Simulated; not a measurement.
# Ag3Te3As3, revPBE: a self-consistent calculation at fixed positions

Program: an electronic-structure code (development build), plane waves with its own PAW datasets. The cell is a known structure type with other elements put in, at an estimated volume, with no exact symmetry. It was generated, and needn't be a real material.

## Input

Lengths are in Å, energies in eV and positions fractional. Keys for the starting density, mixing and convergence are left out.

```yaml
crystal:
  lattice:
    - [7.47088766, -0.00845955, -0.00043751]
    - [-3.74276992, 6.47920435, -0.00537614]
    - [-0.00025894, -0.00382947, 4.42337149]
  atoms:
    - { symbol: Ag, position: [0.248243, 0.008147, 0.990765] }
    - { symbol: Ag, position: [0.759791, 0.727099, 0.093865] }
    - { symbol: Ag, position: [0.029841, 0.233604, 0.994243] }
    - { symbol: Te, position: [0.600468, 0.982105, 0.45031] }
    - { symbol: Te, position: [0.460009, 0.455931, 0.469334] }
    - { symbol: Te, position: [0.963574, 0.562693, 0.436624] }
    - { symbol: As, position: [0.407755, 0.761788, 0.997396] }
    - { symbol: As, position: [0.666699, 0.28947, 0.979992] }
    - { symbol: As, position: [0.993948, 0.986321, 0.486036] }
kpoints:
  mp_grid: { grid: [3, 3, 4], shift: [0.5, 0.0, 0.5] }
magnetization:
  spin_polarized: false
scf:
  occupations: { method: fermi_dirac }
  lower_state_search: "off"
hamiltonian:
  pseudopotentials: { kind: paw }
  xc: revpbe
basis:
  ecutwfc: 420
```

## Result

- Free energy: -58324.8175 eV per cell, -6480.5353 eV per atom (its zero depends on the PAW datasets)
- Energy extrapolated to zero smearing: -58324.7357 eV per cell
- Valence electrons: 150
- k-points at the start of the run: 18
- Spin: not polarised

Electrons near each atom are the smooth valence density's integral over a sphere (radii in Å: Ag 1.40, Te 1.40, As 1.40). The spheres may overlap, only waves up to 11 Å⁻¹ are summed, and the values aren't ionic charges.

| Atom | Electrons |
|---|---|
| Ag 1 | 18.00 |
| Ag 2 | 18.11 |
| Ag 3 | 17.92 |
| Te 4 | 14.07 |
| Te 5 | 13.97 |
| Te 6 | 13.95 |
| As 7 | 13.94 |
| As 8 | 13.76 |
| As 9 | 13.89 |

Long-wave Fourier components of the smooth valence density, as its integral over the cell times exp(-iG·r), in electrons:

| h k l | d, Å | Re | Im |
|---|---|---|---|
| 1 -1 0 | 6.478 | 10.8 | -2.59 |
| 0 1 0 | 6.475 | 15.1 | 3.65 |
| 1 0 0 | 6.465 | 2.42 | 9.44 |
| 0 0 1 | 4.423 | 21.3 | -17.3 |
| 1 -2 0 | 3.741 | 0.77 | -1.21 |
| 2 -1 0 | 3.735 | 13.0 | -2.86 |
| 1 1 0 | 3.734 | 0.62 | -22.5 |
| 0 1 -1 | 3.655 | -0.82 | -9.10 |
| 1 -1 1 | 3.654 | -5.09 | -8.00 |
| 1 0 -1 | 3.652 | -12.4 | -6.52 |
| 1 -1 -1 | 3.652 | -3.57 | 3.75 |
| 0 1 1 | 3.650 | 21.3 | -2.52 |
| 1 0 1 | 3.649 | 7.86 | -8.94 |
| 2 -2 0 | 3.239 | 9.82 | -1.26 |

This state isn't known to be the ground state.
